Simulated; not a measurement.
# Rb4O8H4, a composed functional: a self-consistent calculation at fixed positions

Program: an electronic-structure code (development build), plane waves with its own PAW datasets. The cell is a known structure type with other elements put in, at an estimated volume. It was generated, and needn't be a real material.

## Input

Lengths are in Å, energies in eV and positions fractional. Keys for the starting density, mixing and convergence are left out.

```yaml
crystal:
  lattice:
    - [12.449062, 0.0, 0.0]
    - [0.0, 3.77465, 0.0]
    - [0.0, 0.0, 5.755181]
  atoms:
    - { symbol: Rb, position: [0.8522, 0.25, 0.05] }
    - { symbol: Rb, position: [0.6478, 0.75, 0.55] }
    - { symbol: Rb, position: [0.3522, 0.25, 0.45] }
    - { symbol: Rb, position: [0.1478, 0.75, 0.95] }
    - { symbol: O, position: [0.2008, 0.25, 0.7045] }
    - { symbol: O, position: [0.2992, 0.75, 0.2045] }
    - { symbol: O, position: [0.7008, 0.25, 0.7955] }
    - { symbol: O, position: [0.7992, 0.75, 0.2955] }
    - { symbol: O, position: [0.0521, 0.25, 0.2019] }
    - { symbol: O, position: [0.4479, 0.75, 0.7019] }
    - { symbol: O, position: [0.5521, 0.25, 0.2981] }
    - { symbol: O, position: [0.9479, 0.75, 0.7981] }
    - { symbol: H, position: [0.0828, 0.25, 0.4062] }
    - { symbol: H, position: [0.4172, 0.75, 0.9062] }
    - { symbol: H, position: [0.5828, 0.25, 0.0938] }
    - { symbol: H, position: [0.9172, 0.75, 0.5938] }
kpoints:
  mp_grid: { grid: [2, 5, 3], shift: [0.0, 0.5, 0.0] }
magnetization:
  spin_polarized: false
scf:
  occupations: { method: fermi_dirac }
  lower_state_search: "off"
hamiltonian:
  pseudopotentials: { kind: paw }
  xc: { exchange: r2scan, correlation: pbe }
total_charge: 2
basis:
  ecutwfc: 500
```

## Result

- Free energy: -17697.1310 eV per cell, -1106.0707 eV per atom (its zero depends on the PAW datasets)
- Energy extrapolated to zero smearing: -17696.6157 eV per cell
- Valence electrons: 86
- k-points at the start of the run: 12
- Spin: not polarised

Electrons near each atom are the smooth valence density's integral over a sphere (radii in Å: Rb 1.40, O 0.95, H 0.66). The spheres may overlap, only waves up to 11 Å⁻¹ are summed, and the values aren't ionic charges.

| Atom | Electrons |
|---|---|
| Rb 1 | 7.49 |
| Rb 2 | 7.49 |
| Rb 3 | 7.49 |
| Rb 4 | 7.49 |
| O 5 | 5.26 |
| O 6 | 5.26 |
| O 7 | 5.26 |
| O 8 | 5.26 |
| O 9 | 5.38 |
| O 10 | 5.38 |
| O 11 | 5.38 |
| O 12 | 5.38 |
| H 13 | 0.56 |
| H 14 | 0.56 |
| H 15 | 0.56 |
| H 16 | 0.56 |

Long-wave Fourier components of the smooth valence density, as its integral over the cell times exp(-iG·r), in electrons:

| h k l | d, Å | Re | Im |
|---|---|---|---|
| 2 0 0 | 6.224 | -6.96 | 0.00 |
| 1 0 1 | 5.224 | 17.4 | 0.00 |
| 1 0 -1 | 5.224 | 17.4 | 0.00 |
| 2 0 1 | 4.226 | 5.03 | 0.00 |
| 2 0 -1 | 4.226 | -5.03 | 0.00 |
| 3 0 1 | 3.366 | -9.58 | 0.00 |
| 3 0 -1 | 3.366 | -9.58 | 0.00 |
| 2 1 0 | 3.228 | -5.94 | 0.00 |
| 2 -1 0 | 3.228 | 5.94 | 0.00 |
| 0 1 1 | 3.156 | -6.58 | 0.00 |
| 0 1 -1 | 3.156 | 6.58 | 0.00 |
| 4 0 0 | 3.112 | -5.08 | 0.00 |
| 1 1 1 | 3.059 | 16.8 | 0.00 |
| 1 1 -1 | 3.059 | 16.8 | 0.00 |

This state isn't known to be the ground state.
